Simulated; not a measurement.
# CrO3Cs, r2SCAN: a self-consistent calculation at fixed positions

Program: an electronic-structure code (development build), plane waves with its own PAW datasets. The cell is a known structure type with other elements put in, at an estimated volume. It was generated, and needn't be a real material.

## Input

Lengths are in Å, energies in eV and positions fractional. Keys for the starting density, mixing and convergence are left out.

```yaml
crystal:
  lattice:
    - [3.71474704, 0.0, 0.0]
    - [0.0, 3.71474704, 0.0]
    - [0.0, 0.0, 3.71474704]
  atoms:
    - { symbol: Cr, position: [0.0, 0.0, 0.0], spin: 1.0 }
    - { symbol: O, position: [0.5, 0.0, 0.0] }
    - { symbol: O, position: [0.0, 0.5, 0.0] }
    - { symbol: O, position: [0.0, 0.0, 0.5] }
    - { symbol: Cs, position: [0.5, 0.5, 0.5] }
kpoints:
  mp_grid: { grid: [5, 5, 5], shift: [0.0, 0.0, 0.0] }
magnetization:
  spin_polarized: true
scf:
  occupations: { method: fermi_dirac }
hamiltonian:
  pseudopotentials: { kind: paw }
  xc: r2scan
basis:
  ecutwfc: 500
```

## Result

- Free energy: -10772.5140 eV per cell, -2154.5028 eV per atom (its zero depends on the PAW datasets)
- Energy extrapolated to zero smearing: -10772.4785 eV per cell
- Valence electrons: 41
- k-points at the start of the run: 10
- Spin: collinear
- Total spin moment of the cell: about 0.9 μB

Electrons near each atom are the smooth valence density's integral over a sphere (radii in Å: Cr 1.40, O 0.95, Cs 1.40). The spheres may overlap, only waves up to 11 Å⁻¹ are summed, and the values aren't ionic charges. The spin moments are the program's own, from other spheres that don't overlap.

| Atom | Electrons | Spin moment, μB |
|---|---|---|
| Cr 1 | 15.27 | 1.18 |
| O 2 | 5.78 | -0.12 |
| O 3 | 5.78 | -0.12 |
| O 4 | 5.78 | -0.12 |
| Cs 5 | 7.01 | -0.11 |

Long-wave Fourier components of the smooth valence density, as its integral over the cell times exp(-iG·r), in electrons:

| h k l | d, Å | Re | Im |
|---|---|---|---|
| 0 0 1 | 3.715 | 10.9 | 0.00 |
| 0 1 0 | 3.715 | 10.9 | 0.00 |
| 1 0 0 | 3.715 | 10.9 | 0.00 |
| 0 1 1 | 2.627 | 6.45 | 0.00 |
| 0 1 -1 | 2.627 | 6.45 | 0.00 |
| 1 0 1 | 2.627 | 6.45 | 0.00 |
| 1 0 -1 | 2.627 | 6.45 | 0.00 |
| 1 1 0 | 2.627 | 6.45 | 0.00 |
| 1 -1 0 | 2.627 | 6.45 | 0.00 |
| 1 1 1 | 2.145 | -3.94 | 0.00 |
| 1 1 -1 | 2.145 | -3.94 | 0.00 |
| 1 -1 1 | 2.145 | -3.94 | 0.00 |
| 1 -1 -1 | 2.145 | -3.94 | 0.00 |
| 0 0 2 | 1.857 | 14.5 | 0.00 |

This state isn't known to be the ground state.
